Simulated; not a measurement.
# Fe2Cl2O2, r2SCAN: a self-consistent calculation at fixed positions

Program: an electronic-structure code (development build), plane waves with its own PAW datasets. The cell matches entry 2106381 of the Crystallography Open Database, at 1.036 times its volume per atom.

## Input

Lengths are in Å, energies in eV and positions fractional. Keys for the starting density, mixing and convergence are left out.

```yaml
crystal:
  lattice:
    - [3.8241959, 0.0, 0.0]
    - [0.0, 8.00956585, 0.0]
    - [0.0, 0.0, 3.3406071]
  atoms:
    - { symbol: Fe, position: [0.25, 0.11568, 0.75], spin: 4.0 }
    - { symbol: Fe, position: [0.75, 0.88432, 0.25], spin: -4.0 }
    - { symbol: Cl, position: [0.25, 0.33003, 0.25], spin: 0.0 }
    - { symbol: Cl, position: [0.75, 0.66997, 0.75], spin: 0.0 }
    - { symbol: O, position: [0.25, 0.95168, 0.25], spin: 0.0 }
    - { symbol: O, position: [0.75, 0.04832, 0.75], spin: 0.0 }
kpoints:
  mp_grid: { grid: [5, 3, 5], shift: [0.0, 0.0, 0.5] }
magnetization:
  spin_polarized: true
scf:
  occupations: { method: cold, width: 0.105 }
hamiltonian:
  pseudopotentials: { kind: paw }
  xc: r2scan
basis:
  ecutwfc: 500
```

## Result

- Free energy: -12279.0205 eV per cell, -2046.5034 eV per atom (its zero depends on the PAW datasets)
- Energy extrapolated to zero smearing: -12279.0205 eV per cell
- Valence electrons: 58
- k-points at the start of the run: 18
- Spin: collinear
- Total spin moment of the cell: about 0.0 μB

Electrons near each atom are the smooth valence density's integral over a sphere (radii in Å: Fe 1.40, Cl 1.28, O 0.95). The spheres may overlap, only waves up to 11 Å⁻¹ are summed, and the values aren't ionic charges. The spin moments are the program's own, from other spheres that don't overlap.

| Atom | Electrons | Spin moment, μB |
|---|---|---|
| Fe 1 | 15.44 | 3.85 |
| Fe 2 | 15.44 | -3.85 |
| Cl 3 | 6.23 | 0.20 |
| Cl 4 | 6.23 | -0.20 |
| O 5 | 5.74 | -0.03 |
| O 6 | 5.74 | 0.03 |

Long-wave Fourier components of the smooth valence density, as its integral over the cell times exp(-iG·r), in electrons:

| h k l | d, Å | Re | Im |
|---|---|---|---|
| 0 1 0 | 8.010 | 27.2 | 0.00 |
| 0 2 0 | 4.005 | 6.27 | 0.00 |
| 1 1 0 | 3.451 | -20.2 | 0.00 |
| 1 -1 0 | 3.451 | 20.2 | 0.00 |
| 0 1 1 | 3.083 | 11.3 | 0.00 |
| 0 1 -1 | 3.083 | -11.3 | 0.00 |
| 1 2 0 | 2.766 | -11.2 | 0.00 |
| 1 -2 0 | 2.766 | 11.2 | 0.00 |
| 0 3 0 | 2.670 | -1.06 | 0.00 |
| 0 2 1 | 2.565 | 29.3 | 0.00 |
| 0 2 -1 | 2.565 | -29.3 | 0.00 |
| 1 0 1 | 2.516 | 6.99 | 0.00 |
| 1 0 -1 | 2.516 | -6.99 | 0.00 |
| 1 1 1 | 2.400 | 9.50 | 0.00 |

This state isn't known to be the ground state.
